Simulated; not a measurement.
# Hf, PBE: a self-consistent calculation at fixed positions

Program: an electronic-structure code (development build), plane waves with its own PAW datasets. The system is an isolated atom, molecule or cluster in a periodic box.

## Input

Lengths are in Å, energies in eV and positions fractional. Keys for the starting density, mixing and convergence are left out.

```yaml
crystal:
  lattice:
    - [8.307782, 0.0, 0.0]
    - [0.0, 8.100643, 0.0]
    - [0.0, 0.0, 8.563771]
  atoms:
    - { symbol: Hf, position: [0.5, 0.5, 0.5], spin: 2.0 }
kpoints:
  mp_grid: { grid: [1, 1, 1], shift: [0.0, 0.0, 0.0] }
magnetization:
  spin_polarized: true
scf:
  occupations: { method: fermi_dirac }
hamiltonian:
  pseudopotentials: { kind: paw }
  xc: pbe
basis:
  ecutwfc: 420
```

## Result

- Free energy: -15715.0803 eV per cell, -15715.0803 eV per atom (its zero depends on the PAW datasets)
- Energy extrapolated to zero smearing: -15715.0315 eV per cell
- Valence electrons: 26
- k-points at the start of the run: 1
- Spin: collinear
- Total spin moment of the cell: about 2.0 μB

Electrons near each atom are the smooth valence density's integral over a sphere (radii in Å: Hf 1.40). The spheres may overlap, only waves up to 11 Å⁻¹ are summed, and the values aren't ionic charges. The spin moments are the program's own, from other spheres that don't overlap.

| Atom | Electrons | Spin moment, μB |
|---|---|---|
| Hf 1 | 23.67 | 1.99 |

Long-wave Fourier components of the smooth valence density, as its integral over the cell times exp(-iG·r), in electrons:

| h k l | d, Å | Re | Im |
|---|---|---|---|
| 0 0 1 | 8.564 | -24.3 | 0.00 |
| 1 0 0 | 8.308 | -24.2 | 0.00 |
| 0 1 0 | 8.101 | -24.2 | 0.00 |
| 1 0 1 | 5.963 | 22.9 | 0.00 |
| 1 0 -1 | 5.963 | 22.9 | 0.00 |
| 0 1 1 | 5.885 | 22.8 | 0.00 |
| 0 1 -1 | 5.885 | 22.8 | 0.00 |
| 1 1 0 | 5.800 | 22.7 | 0.00 |
| 1 -1 0 | 5.800 | 22.7 | 0.00 |
| 1 1 1 | 4.802 | -21.5 | 0.00 |
| 1 1 -1 | 4.802 | -21.5 | 0.00 |
| 1 -1 1 | 4.802 | -21.5 | 0.00 |
| 1 -1 -1 | 4.802 | -21.5 | 0.00 |
| 0 0 2 | 4.282 | 20.8 | 0.00 |

This state isn't known to be the ground state.
